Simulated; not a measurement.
# N2Pr4S3, PBE +U: a self-consistent calculation at fixed positions

Program: an electronic-structure code (development build), plane waves with its own PAW datasets. The cell is a known structure type with other elements put in, at an estimated volume. It was generated, and needn't be a real material.

## Input

Lengths are in Å, energies in eV and positions fractional. Keys for the starting density, mixing and convergence are left out.

```yaml
crystal:
  lattice:
    - [0.0, 3.92518202, 0.0]
    - [6.60615802, -1.96259101, 0.0]
    - [0.16145975, 1.96259101, -7.82102237]
  atoms:
    - { symbol: "N", position: [0.2874, 0.9347, 0.3599] }
    - { symbol: "N", position: [0.7126, 0.0653, 0.6401] }
    - { symbol: Pr, position: [0.2943, 0.73032, 0.14172] }
    - { symbol: Pr, position: [0.7057, 0.26968, 0.85828] }
    - { symbol: S, position: [0.389, 0.5587, 0.7807] }
    - { symbol: S, position: [0.611, 0.4413, 0.2193] }
    - { symbol: S, position: [0.0, 0.0, 0.0] }
    - { symbol: Pr, position: [0.10692, 0.86064, 0.6468] }
    - { symbol: Pr, position: [0.89308, 0.13936, 0.3532] }
kpoints:
  mp_grid: { grid: [5, 3, 3], shift: [0.5, 0.5, 0.0] }
magnetization:
  spin_polarized: true
scf:
  occupations: { method: gaussian, width: 0.0221 }
hamiltonian:
  pseudopotentials: { kind: paw }
  xc: pbe
  hubbard:
    projectors: all-electron-ortho-atomic
    sites: [{ species: Pr, l: f, u: 3.01, j: 0.55 }]
basis:
  ecutwfc: 420
```

## Result

- Free energy: -31228.3478 eV per cell, -3469.8164 eV per atom (its zero depends on the PAW datasets)
- Energy extrapolated to zero smearing: -31228.3478 eV per cell
- Valence electrons: 80
- k-points at the start of the run: 23
- Spin: collinear
- Total spin moment of the cell: about 8.0 μB

Electrons near each atom are the smooth valence density's integral over a sphere (radii in Å: N 1.02, Pr 1.40, S 1.32). The spheres may overlap, only waves up to 11 Å⁻¹ are summed, and the values aren't ionic charges. The spin moments are the program's own, from other spheres that don't overlap.

| Atom | Electrons | Spin moment, μB |
|---|---|---|
| N 1 | 4.92 | -0.06 |
| N 2 | 4.92 | -0.06 |
| Pr 3 | 10.54 | 1.85 |
| Pr 4 | 10.54 | 1.85 |
| S 5 | 5.41 | -0.03 |
| S 6 | 5.41 | -0.03 |
| S 7 | 5.48 | -0.03 |
| Pr 8 | 10.55 | 1.86 |
| Pr 9 | 10.55 | 1.86 |

Long-wave Fourier components of the smooth valence density, as its integral over the cell times exp(-iG·r), in electrons:

| h k l | d, Å | Re | Im |
|---|---|---|---|
| 0 0 1 | 7.821 | 1.83 | 0.00 |
| 0 1 0 | 6.605 | 15.3 | 0.00 |
| 0 1 1 | 5.098 | -8.63 | 0.00 |
| 0 1 -1 | 4.996 | -13.5 | 0.00 |
| 0 0 2 | 3.910 | -12.3 | 0.00 |
| 1 0 1 | 3.663 | -10.7 | 0.00 |
| 1 -1 0 | 3.663 | -10.7 | 0.00 |
| 1 0 0 | 3.653 | 3.36 | 0.00 |
| 1 -1 1 | 3.653 | 3.36 | 0.00 |
| 0 1 2 | 3.396 | 24.2 | 0.00 |
| 0 1 -2 | 3.335 | -12.7 | 0.00 |
| 0 2 0 | 3.302 | -1.58 | 0.00 |
| 0 2 1 | 3.065 | -8.96 | 0.00 |
| 1 0 2 | 3.060 | -4.42 | 0.00 |

This state isn't known to be the ground state. An open f shell has many self-consistent states, and a run often ends in a higher one.
